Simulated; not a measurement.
# Zn2Mn4O8, PBEsol: a self-consistent calculation at fixed positions

Program: an electronic-structure code (development build), plane waves with its own PAW datasets. The cell is a crystal's, with a point defect. It was generated, and needn't be a real material. It carries a charge of -2 e.

## Input

Lengths are in Å, energies in eV and positions fractional. Keys for the starting density, mixing and convergence are left out.

```yaml
crystal:
  lattice:
    - [0.018446, 5.819607, -0.008082]
    - [5.866392, 0.018446, 0.027742]
    - [2.92003, 2.925549, -4.823659]
  atoms:
    - { symbol: Zn, position: [0.995147, 0.99681, 0.006786] }
    - { symbol: Mn, position: [0.743104, 0.251816, 0.499532], spin: 4.5 }
    - { symbol: Mn, position: [0.885514, 0.631063, 0.739677], spin: 4.5 }
    - { symbol: Zn, position: [0.374008, 0.62847, 0.245089] }
    - { symbol: Mn, position: [0.386584, 0.63299, 0.740429], spin: -4.5 }
    - { symbol: Mn, position: [0.376891, 0.129026, 0.245429], spin: -4.5 }
    - { symbol: O, position: [0.613911, 0.385292, 0.231633] }
    - { symbol: O, position: [0.141835, 0.415054, 0.724079] }
    - { symbol: O, position: [0.16169, 0.379669, 0.231125] }
    - { symbol: O, position: [0.130747, 0.860471, 0.723982] }
    - { symbol: O, position: [0.132386, 0.852315, 0.275391] }
    - { symbol: O, position: [0.622148, 0.386366, 0.761831] }
    - { symbol: O, position: [0.607362, 0.869086, 0.268476] }
    - { symbol: O, position: [0.604391, 0.837398, 0.778247] }
kpoints:
  mp_grid: { grid: [4, 4, 4], shift: [0.0, 0.5, 0.0] }
magnetization:
  spin_polarized: true
scf:
  occupations: { method: fermi_dirac }
hamiltonian:
  pseudopotentials: { kind: paw }
  xc: pbesol
total_charge: -2
basis:
  ecutwfc: 420
```

## Result

- Free energy: -26504.8443 eV per cell, -1893.2032 eV per atom (its zero depends on the PAW datasets)
- Energy extrapolated to zero smearing: -26504.7837 eV per cell
- Valence electrons: 134
- k-points at the start of the run: 32
- Spin: collinear
- Total spin moment of the cell: about 0.6 μB

Electrons near each atom are the smooth valence density's integral over a sphere (radii in Å: Zn 1.40, Mn 1.40, O 0.95). The spheres may overlap, only waves up to 11 Å⁻¹ are summed, and the values aren't ionic charges. The spin moments are the program's own, from other spheres that don't overlap.

| Atom | Electrons | Spin moment, μB |
|---|---|---|
| Zn 1 | 11.50 | 0.00 |
| Mn 2 | 14.45 | 3.71 |
| Mn 3 | 14.98 | 3.25 |
| Zn 4 | 12.01 | 0.00 |
| Mn 5 | 14.96 | -3.26 |
| Mn 6 | 14.83 | -3.30 |
| O 7 | 5.70 | 0.08 |
| O 8 | 5.68 | 0.01 |
| O 9 | 5.71 | -0.02 |
| O 10 | 5.70 | -0.03 |
| O 11 | 5.70 | 0.04 |
| O 12 | 5.71 | -0.01 |
| O 13 | 5.69 | -0.06 |
| O 14 | 5.71 | 0.02 |

Long-wave Fourier components of the smooth valence density, as the integral over the cell of the density times exp(-iG·r), in electrons:

| h k l | d, Å | Re | Im |
|---|---|---|---|
| 0 1 0 | 5.036 | -9.08 | 7.95 |
| 0 1 1 | 4.994 | -12.1 | -10.7 |
| 1 0 1 | 4.992 | -8.99 | 5.91 |
| 1 0 0 | 4.980 | -9.66 | -5.89 |
| 0 0 1 | 4.833 | -4.05 | 1.78 |
| 1 1 1 | 4.144 | -1.46 | 1.98 |
| 1 -1 0 | 4.118 | -2.53 | -2.83 |
| 1 1 0 | 3.154 | 17.9 | 1.79 |
| 1 -1 1 | 3.148 | 18.0 | 0.38 |
| 1 1 2 | 3.139 | 21.7 | -1.23 |
| 1 -1 -1 | 3.122 | 21.6 | 2.33 |
| 0 2 1 | 2.933 | 21.1 | -0.20 |
| 2 0 1 | 2.910 | 17.0 | 4.42 |
| 0 1 -1 | 2.835 | 25.0 | 24.0 |

This state isn't known to be the ground state.
